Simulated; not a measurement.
# Se2GdK, r2SCAN: a self-consistent calculation at fixed positions

Program: an electronic-structure code (development build), plane waves with its own PAW datasets. The cell is a known structure type with other elements put in, at an estimated volume. It was generated, and needn't be a real material.

## Input

Lengths are in Å, energies in eV and positions fractional. Keys for the starting density, mixing and convergence are left out.

```yaml
crystal:
  lattice:
    - [2.108798, 3.652543, 0.0]
    - [-2.108798, 3.652543, 0.0]
    - [0.0, -2.435028, 7.562285]
  atoms:
    - { symbol: Se, position: [0.23501, 0.23501, 0.70503] }
    - { symbol: Se, position: [0.76499, 0.76499, 0.29497] }
    - { symbol: Gd, position: [0.5, 0.5, 0.5] }
    - { symbol: K, position: [0.0, 0.0, 0.0] }
kpoints:
  mp_grid: { grid: [5, 5, 3], shift: [0.5, 0.5, 0.5] }
magnetization:
  spin_polarized: false
scf:
  occupations: { method: fermi_dirac }
  lower_state_search: standard
hamiltonian:
  pseudopotentials: { kind: paw }
  xc: r2scan
basis:
  ecutwfc: 500
```

## Result

- Free energy: -21844.5726 eV per cell, -5461.1432 eV per atom (its zero depends on the PAW datasets)
- Energy extrapolated to zero smearing: -21844.4890 eV per cell
- Valence electrons: 59
- k-points at the start of the run: 24
- Spin: not polarised

Electrons near each atom are the smooth valence density's integral over a sphere (radii in Å: Se 1.40, Gd 1.40, K 1.40). The spheres may overlap, only waves up to 11 Å⁻¹ are summed, and the values aren't ionic charges.

| Atom | Electrons |
|---|---|
| Se 1 | 15.14 |
| Se 2 | 15.14 |
| Gd 3 | 15.74 |
| K 4 | 7.83 |

Long-wave Fourier components of the smooth valence density, as its integral over the cell times exp(-iG·r), in electrons:

| h k l | d, Å | Re | Im |
|---|---|---|---|
| 0 0 1 | 7.562 | -16.6 | 0.00 |
| 0 0 2 | 3.781 | -2.75 | 0.00 |
| 0 1 0 | 3.606 | -3.83 | 0.00 |
| 1 1 -1 | 3.606 | -3.83 | 0.00 |
| 1 0 0 | 3.606 | -3.83 | 0.00 |
| 0 1 -1 | 3.477 | -6.14 | 0.00 |
| 1 1 0 | 3.477 | -6.14 | 0.00 |
| 1 0 -1 | 3.477 | -6.14 | 0.00 |
| 0 1 1 | 3.071 | 36.5 | 0.00 |
| 1 0 1 | 3.071 | 36.5 | 0.00 |
| 1 1 -2 | 3.071 | 36.5 | 0.00 |
| 0 1 -2 | 2.845 | 4.37 | 0.00 |
| 1 1 1 | 2.845 | 4.37 | 0.00 |
| 1 0 -2 | 2.845 | 4.37 | 0.00 |

This state isn't known to be the ground state.
